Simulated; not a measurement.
# Mn2, PBE: a self-consistent calculation at fixed positions

Program: an electronic-structure code (development build), plane waves with its own PAW datasets. The cell is a known structure type with other elements put in, at an estimated volume. It was generated, and needn't be a real material.

## Input

Lengths are in Å, energies in eV and positions fractional. Keys for the starting density, mixing and convergence are left out.

```yaml
crystal:
  lattice:
    - [2.67398868, 0.0, 0.0]
    - [-1.33699434, 2.31574212, 0.0]
    - [0.0, 0.0, 4.33186165]
  atoms:
    - { symbol: Mn, position: [0.333333333, 0.666666667, 0.25], spin: 3.42, spin_axis: [0.50136, -0.14643, -0.85276] }
    - { symbol: Mn, position: [0.666666667, 0.333333333, 0.75], spin: 3.42, spin_axis: [0.47436, -0.747, 0.4658] }
kpoints:
  mp_grid: { grid: [8, 8, 4], shift: [0.0, 0.0, 0.0] }
magnetization:
  noncollinear: true
  spin_orbit: false
scf:
  occupations: { method: methfessel_paxton, width: 0.1156 }
hamiltonian:
  pseudopotentials: { kind: paw }
  xc: pbe
basis:
  ecutwfc: 420
```

## Result

The moments were held by a constraint that the input above leaves out: spin_locking {"lock_directions": true}.

- Free energy: -7796.8384 eV per cell, -3898.4192 eV per atom (its zero depends on the PAW datasets)
- Energy extrapolated to zero smearing: -7796.8379 eV per cell
- Valence electrons: 30
- k-points at the start of the run: 30
- Spin: spinor wavefunctions
- Total spin moment of the cell: about (2.1, -2.0, -0.8) μB

Electrons near each atom are the smooth valence density's integral over a sphere (radii in Å: Mn 1.40). The spheres may overlap, only waves up to 11 Å⁻¹ are summed, and the values aren't ionic charges. The spin moments are the program's own, under a smooth weight round each atom that overlaps its neighbours', so an atom can show some of a neighbour's spin and they needn't add up to the total.

| Atom | Electrons | Spin moment (x, y, z), μB |
|---|---|---|
| Mn 1 | 14.56 | 1.03, -0.32, -1.73 |
| Mn 2 | 14.56 | 0.98, -1.53, 0.93 |

Long-wave Fourier components of the smooth valence density, as its integral over the cell times exp(-iG·r), in electrons:

| h k l | d, Å | Re | Im |
|---|---|---|---|
| 0 1 0 | 2.316 | -8.57 | 0.00 |
| 1 0 0 | 2.316 | -8.57 | 0.00 |
| 1 -1 0 | 2.316 | -8.57 | 0.00 |
| 0 0 2 | 2.166 | -16.1 | 0.00 |
| 0 1 1 | 2.042 | 13.2 | 0.00 |
| 0 1 -1 | 2.042 | -13.2 | 0.00 |
| 1 0 1 | 2.042 | -13.2 | 0.00 |
| 1 0 -1 | 2.042 | 13.2 | 0.00 |
| 1 -1 1 | 2.042 | 13.2 | 0.00 |
| 1 -1 -1 | 2.042 | -13.2 | 0.00 |
| 0 1 2 | 1.582 | 5.65 | 0.00 |
| 0 1 -2 | 1.582 | 5.65 | 0.00 |
| 1 0 2 | 1.582 | 5.65 | 0.00 |
| 1 0 -2 | 1.582 | 5.65 | 0.00 |
